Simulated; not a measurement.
# Ge2Al2Nd, r2SCAN: a self-consistent calculation at fixed positions

Program: an electronic-structure code (development build), plane waves with its own PAW datasets. The cell is strained, with displaced atoms. It was generated, and needn't be a real material.

## Input

Lengths are in Å, energies in eV and positions fractional. Keys for the starting density, mixing and convergence are left out.

```yaml
crystal:
  lattice:
    - [2.196325, 3.815696, 0.003011]
    - [-2.19813, 3.816738, 0.002353]
    - [0.001054, 0.004956, 7.053788]
  atoms:
    - { symbol: Ge, position: [0.340509, 0.352108, 0.258459] }
    - { symbol: Ge, position: [0.640546, 0.681035, 0.743565] }
    - { symbol: Al, position: [0.314859, 0.294689, 0.652732] }
    - { symbol: Al, position: [0.69335, 0.650177, 0.358794] }
    - { symbol: Nd, position: [0.967883, 0.038675, 0.993107], spin: 3.0 }
kpoints:
  mp_grid: { grid: [5, 5, 3], shift: [0.0, 0.0, 0.5] }
magnetization:
  spin_polarized: true
scf:
  occupations: { method: fermi_dirac }
hamiltonian:
  pseudopotentials: { kind: paw }
  xc: r2scan
basis:
  ecutwfc: 500
```

## Result

- Free energy: -17034.2917 eV per cell, -3406.8583 eV per atom (its zero depends on the PAW datasets)
- Energy extrapolated to zero smearing: -17034.2455 eV per cell
- Valence electrons: 48
- k-points at the start of the run: 38
- Spin: collinear
- Total spin moment of the cell: about 3.5 μB

Electrons near each atom are the smooth valence density's integral over a sphere (radii in Å: Ge 1.40, Al 1.40, Nd 1.40). The spheres may overlap, only waves up to 11 Å⁻¹ are summed, and the values aren't ionic charges. The spin moments are the program's own, from other spheres that don't overlap.

| Atom | Electrons | Spin moment, μB |
|---|---|---|
| Ge 1 | 13.10 | -0.02 |
| Ge 2 | 13.17 | -0.02 |
| Al 3 | 1.95 | 0.00 |
| Al 4 | 1.93 | 0.00 |
| Nd 5 | 11.57 | 3.41 |

Long-wave Fourier components of the smooth valence density, as its integral over the cell times exp(-iG·r), in electrons:

| h k l | d, Å | Re | Im |
|---|---|---|---|
| 0 0 1 | 7.054 | 7.97 | 0.62 |
| 1 1 0 | 3.816 | -1.59 | -0.15 |
| 0 1 0 | 3.809 | -3.88 | -1.02 |
| 1 0 0 | 3.808 | -5.41 | 0.94 |
| 0 0 2 | 3.527 | -13.8 | 1.00 |
| 1 1 1 | 3.358 | 26.6 | -1.01 |
| 1 1 -1 | 3.354 | -9.83 | 0.33 |
| 0 1 1 | 3.352 | -8.49 | 0.59 |
| 1 0 1 | 3.352 | -7.54 | 0.88 |
| 0 1 -1 | 3.351 | 24.7 | -4.06 |
| 1 0 -1 | 3.349 | 23.9 | 2.32 |
| 1 1 2 | 2.592 | 11.2 | 0.00 |
| 1 0 2 | 2.589 | 16.6 | 2.12 |
| 0 1 2 | 2.588 | 15.5 | -2.09 |

This state isn't known to be the ground state. An open f shell has many self-consistent states, and a run often ends in a higher one.
